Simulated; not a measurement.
# PbSe, r2SCAN: a self-consistent calculation at fixed positions

Program: an electronic-structure code (development build), plane waves with its own PAW datasets. The cell is a crystal's, with a point defect. It was generated, and needn't be a real material.

## Input

Lengths are in Å, energies in eV and positions fractional. Keys for the starting density, mixing and convergence are left out.

```yaml
crystal:
  lattice:
    - [0.069702, 3.084542, 3.174238]
    - [3.060607, 0.044913, 3.199027]
    - [3.07655, 3.125275, 0.02897]
  atoms:
    - { symbol: Pb, position: [0.016256, 0.951615, 0.007405] }
    - { symbol: Se, position: [0.526463, 0.553208, 0.454508] }
kpoints:
  mp_grid: { grid: [5, 5, 5], shift: [0.0, 0.0, 0.0] }
magnetization:
  spin_polarized: false
scf:
  occupations: { method: methfessel_paxton, width: 0.0398 }
  lower_state_search: "off"
hamiltonian:
  pseudopotentials: { kind: paw }
  xc: r2scan
basis:
  ecutwfc: 500
```

## Result

- Free energy: -17400.2858 eV per cell, -8700.1429 eV per atom (its zero depends on the PAW datasets)
- Energy extrapolated to zero smearing: -17400.2858 eV per cell
- Valence electrons: 30
- k-points at the start of the run: 63
- Spin: not polarised

Electrons near each atom are the smooth valence density's integral over a sphere (radii in Å: Pb 1.40, Se 1.40). The spheres may overlap, only waves up to 11 Å⁻¹ are summed, and the values aren't ionic charges.

| Atom | Electrons |
|---|---|
| Pb 1 | 11.87 |
| Se 2 | 15.03 |

Long-wave Fourier components of the smooth valence density, as its integral over the cell times exp(-iG·r), in electrons:

| h k l | d, Å | Re | Im |
|---|---|---|---|
| 1 1 1 | 3.629 | -3.20 | 3.95 |
| 0 0 1 | 3.585 | -2.90 | -3.82 |
| 0 1 0 | 3.558 | -3.08 | 6.53 |
| 1 0 0 | 3.520 | -3.27 | 1.11 |
| 1 1 0 | 3.172 | 17.7 | -3.91 |
| 1 0 1 | 3.082 | 18.6 | 0.21 |
| 0 1 1 | 3.033 | 18.3 | 1.36 |
| 2 1 1 | 2.211 | 13.0 | -2.91 |
| 1 2 1 | 2.211 | 11.8 | -2.22 |
| 0 1 -1 | 2.209 | 11.7 | -3.23 |
| 1 1 2 | 2.192 | 13.4 | 1.14 |
| 1 0 -1 | 2.173 | 12.5 | -3.95 |
| 1 -1 0 | 2.132 | 12.5 | -0.51 |
| 2 2 1 | 1.915 | -1.84 | 6.21 |

This state isn't known to be the ground state.
